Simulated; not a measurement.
# GaMn3C, r2SCAN: a self-consistent calculation at fixed positions

Program: an electronic-structure code (development build), plane waves with its own PAW datasets. The cell is strained, with displaced atoms. It was generated, and needn't be a real material.

## Input

Lengths are in Å, energies in eV and positions fractional. Keys for the starting density, mixing and convergence are left out.

```yaml
crystal:
  lattice:
    - [3.885013, 0.045193, 0.106454]
    - [0.045193, 3.859882, 0.045839]
    - [0.106454, 0.045839, 4.024554]
  atoms:
    - { symbol: Ga, position: [0.986261, 0.022659, 0.976204] }
    - { symbol: Mn, position: [0.98951, 0.488565, 0.519284] }
    - { symbol: Mn, position: [0.507615, 0.996648, 0.498067] }
    - { symbol: Mn, position: [0.496315, 0.487365, 0.991872] }
    - { symbol: C, position: [0.493571, 0.504822, 0.489123] }
kpoints:
  mp_grid: { grid: [5, 5, 5], shift: [0.5, 0.5, 0.0] }
magnetization:
  spin_polarized: false
scf:
  occupations: { method: fermi_dirac }
  lower_state_search: "off"
hamiltonian:
  pseudopotentials: { kind: paw }
  xc: r2scan
basis:
  ecutwfc: 500
```

## Result

- Free energy: -15751.9565 eV per cell, -3150.3913 eV per atom (its zero depends on the PAW datasets)
- Energy extrapolated to zero smearing: -15751.8208 eV per cell
- Valence electrons: 62
- k-points at the start of the run: 63
- Spin: not polarised

Electrons near each atom are the smooth valence density's integral over a sphere (radii in Å: Ga 1.40, Mn 1.40, C 1.06). The spheres may overlap, only waves up to 11 Å⁻¹ are summed, and the values aren't ionic charges.

| Atom | Electrons |
|---|---|
| Ga 1 | 12.12 |
| Mn 2 | 15.01 |
| Mn 3 | 15.03 |
| Mn 4 | 14.84 |
| C 5 | 4.21 |

Long-wave Fourier components of the smooth valence density, as its integral over the cell times exp(-iG·r), in electrons:

| h k l | d, Å | Re | Im |
|---|---|---|---|
| 0 0 1 | 4.019 | -4.66 | 3.30 |
| 1 0 0 | 3.880 | -4.57 | 1.86 |
| 0 1 0 | 3.858 | -4.54 | -2.93 |
| 1 0 1 | 2.869 | 0.75 | 1.77 |
| 0 1 1 | 2.815 | 1.04 | -2.01 |
| 1 1 0 | 2.767 | 0.98 | -0.56 |
| 0 1 -1 | 2.753 | 0.38 | -1.18 |
| 1 0 -1 | 2.720 | 1.07 | -2.75 |
| 1 -1 0 | 2.706 | 0.70 | 2.28 |
| 1 1 1 | 2.339 | 31.9 | 1.94 |
| 1 -1 1 | 2.267 | 30.6 | 0.99 |
| 1 1 -1 | 2.224 | 30.2 | 0.79 |
| 1 -1 -1 | 2.222 | 30.5 | -0.02 |
| 0 0 2 | 2.010 | 30.1 | 1.38 |

This state isn't known to be the ground state.
